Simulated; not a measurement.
# Si2Pt2Mn2, PBE: a self-consistent calculation at fixed positions

Program: an electronic-structure code (development build), plane waves with its own PAW datasets. The cell is a known structure type with other elements put in, then strained and with its atoms displaced. It was generated, and needn't be a real material.

## Input

Lengths are in Å, energies in eV and positions fractional. Keys for the starting density, mixing and convergence are left out.

```yaml
crystal:
  lattice:
    - [4.236174, -0.078641, 0.021303]
    - [-2.186192, 3.760491, 0.129476]
    - [0.027446, 0.208463, 5.61805]
  atoms:
    - { symbol: Si, position: [0.390606, 0.659865, 0.726901] }
    - { symbol: Si, position: [0.657575, 0.332199, 0.245657] }
    - { symbol: Pt, position: [0.317548, 0.709213, 0.271408] }
    - { symbol: Pt, position: [0.651444, 0.291226, 0.764677] }
    - { symbol: Mn, position: [0.998473, 0.971113, 0.991129] }
    - { symbol: Mn, position: [0.968817, 0.957324, 0.507826] }
kpoints:
  mp_grid: { grid: [5, 5, 3], shift: [0.5, 0.5, 0.0] }
magnetization:
  spin_polarized: false
scf:
  occupations: { method: fermi_dirac, width: 0.03 }
  lower_state_search: "off"
hamiltonian:
  pseudopotentials: { kind: paw }
  xc: pbe
basis:
  ecutwfc: 420
```

## Result

- Free energy: -34115.5667 eV per cell, -5685.9278 eV per atom (its zero depends on the PAW datasets)
- Energy extrapolated to zero smearing: -34115.5451 eV per cell
- Valence electrons: 74
- k-points at the start of the run: 38
- Spin: not polarised

Electrons near each atom are the smooth valence density's integral over a sphere (radii in Å: Si 1.40, Pt 1.40, Mn 1.40). The spheres may overlap, only waves up to 11 Å⁻¹ are summed, and the values aren't ionic charges.

| Atom | Electrons |
|---|---|
| Si 1 | 3.68 |
| Si 2 | 3.58 |
| Pt 3 | 17.23 |
| Pt 4 | 17.19 |
| Mn 5 | 14.42 |
| Mn 6 | 14.51 |

Long-wave Fourier components of the smooth valence density, as its integral over the cell times exp(-iG·r), in electrons:

| h k l | d, Å | Re | Im |
|---|---|---|---|
| 0 0 1 | 5.606 | -0.99 | 1.46 |
| 1 -1 0 | 3.738 | 4.02 | -4.49 |
| 0 1 0 | 3.712 | 14.5 | 5.22 |
| 1 0 0 | 3.620 | 8.18 | 1.50 |
| 0 1 1 | 3.207 | 20.1 | -2.63 |
| 1 -1 -1 | 3.150 | -13.3 | -6.16 |
| 1 0 1 | 3.108 | -17.3 | -0.71 |
| 1 -1 1 | 3.072 | 13.8 | 0.04 |
| 0 1 -1 | 2.993 | -18.4 | -4.43 |
| 1 0 -1 | 2.978 | 17.4 | 1.32 |
| 0 0 2 | 2.803 | -1.58 | 4.36 |
| 0 1 2 | 2.322 | 20.4 | 3.29 |
| 1 -1 -2 | 2.272 | 27.5 | 1.56 |
| 1 0 2 | 2.268 | 25.3 | 0.81 |

This state isn't known to be the ground state.
